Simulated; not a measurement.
# P4Ca2Be4IrMn3N, a composed functional: a self-consistent calculation at fixed positions

Program: an electronic-structure code (development build), plane waves with its own PAW datasets. The cell is a stack of two films. It was generated, and needn't be a real material.

## Input

Lengths are in Å, energies in eV and positions fractional. Keys for the starting density, mixing and convergence are left out.

```yaml
crystal:
  lattice:
    - [3.965542, -0.025894, 0.044117]
    - [-0.025894, 3.808614, 0.024157]
    - [0.164255, 0.08994, 14.040777]
  atoms:
    - { symbol: P, position: [0.87757, 0.2011, 0.12634] }
    - { symbol: P, position: [0.372765, 0.684196, 0.319073] }
    - { symbol: Ca, position: [0.85197, 0.187265, 0.388429] }
    - { symbol: Ca, position: [0.363628, 0.662241, 0.043534] }
    - { symbol: Be, position: [0.870971, 0.211299, 0.634251] }
    - { symbol: Be, position: [0.380135, 0.710191, 0.490816] }
    - { symbol: P, position: [0.377869, 0.200708, 0.56498] }
    - { symbol: P, position: [0.872358, 0.673947, 0.568489] }
    - { symbol: Be, position: [0.350585, 0.204344, 0.225614] }
    - { symbol: Be, position: [0.858422, 0.682044, 0.219276] }
    - { symbol: Ir, position: [0.44885, 0.551264, 0.771525], spin: 1.0 }
    - { symbol: Mn, position: [0.449371, 0.076557, 0.909309], spin: 4.5 }
    - { symbol: Mn, position: [0.942884, 0.549667, 0.911716], spin: 4.5 }
    - { symbol: Mn, position: [0.924338, 0.063943, 0.776687], spin: 4.5 }
    - { symbol: "N", position: [0.94913, 0.045924, 0.906] }
kpoints:
  mp_grid: { grid: [5, 5, 2], shift: [0.0, 0.0, 0.5] }
magnetization:
  spin_polarized: true
scf:
  occupations: { method: fermi_dirac, width: 0.0319 }
hamiltonian:
  pseudopotentials: { kind: paw }
  xc: { exchange: { pbe: 0.35, rpw86: 0.65 }, correlation: lyp }
basis:
  ecutwfc: 420
```

## Result

- Free energy: -31199.3153 eV per cell, -2079.9544 eV per atom (its zero depends on the PAW datasets)
- Energy extrapolated to zero smearing: -31199.3037 eV per cell
- Valence electrons: 115
- k-points at the start of the run: 25
- Spin: collinear
- Total spin moment of the cell: about 2.8 μB

Electrons near each atom are the smooth valence density's integral over a sphere (radii in Å: P 1.39, Ca 1.40, Be 1.31, Ir 1.40, Mn 1.40, N 1.02). The spheres may overlap, only waves up to 11 Å⁻¹ are summed, and the values aren't ionic charges. The spin moments are the program's own, from other spheres that don't overlap.

| Atom | Electrons | Spin moment, μB |
|---|---|---|
| P 1 | 4.64 | 0.01 |
| P 2 | 4.74 | 0.00 |
| Ca 3 | 8.58 | 0.01 |
| Ca 4 | 8.81 | 0.00 |
| Be 5 | 2.71 | -0.01 |
| Be 6 | 2.33 | 0.00 |
| P 7 | 4.76 | 0.01 |
| P 8 | 4.78 | 0.00 |
| Be 9 | 1.87 | 0.00 |
| Be 10 | 1.87 | 0.01 |
| Ir 11 | 15.82 | 0.09 |
| Mn 12 | 14.97 | -2.18 |
| Mn 13 | 15.15 | 1.84 |
| Mn 14 | 14.98 | 2.30 |
| N 15 | 5.19 | -0.01 |

Long-wave Fourier components of the smooth valence density, as its integral over the cell times exp(-iG·r), in electrons:

| h k l | d, Å | Re | Im |
|---|---|---|---|
| 0 0 1 | 14.037 | 25.7 | 34.3 |
| 0 0 2 | 7.019 | -3.94 | 32.4 |
| 0 0 3 | 4.679 | -8.89 | 1.35 |
| 1 0 0 | 3.965 | 2.12 | 3.66 |
| 1 0 1 | 3.838 | -2.95 | -4.66 |
| 0 1 0 | 3.808 | 0.51 | -4.61 |
| 1 0 -1 | 3.792 | -0.10 | -5.14 |
| 0 1 1 | 3.687 | -0.17 | 5.52 |
| 0 1 -1 | 3.663 | -2.41 | 3.49 |
| 0 0 4 | 3.509 | -3.33 | -1.89 |
| 1 0 2 | 3.486 | -6.00 | 1.92 |
| 1 0 -2 | 3.418 | 5.50 | -8.98 |
| 0 1 2 | 3.365 | 5.67 | 8.70 |
| 0 1 -2 | 3.329 | -7.61 | -3.22 |

This state isn't known to be the ground state.
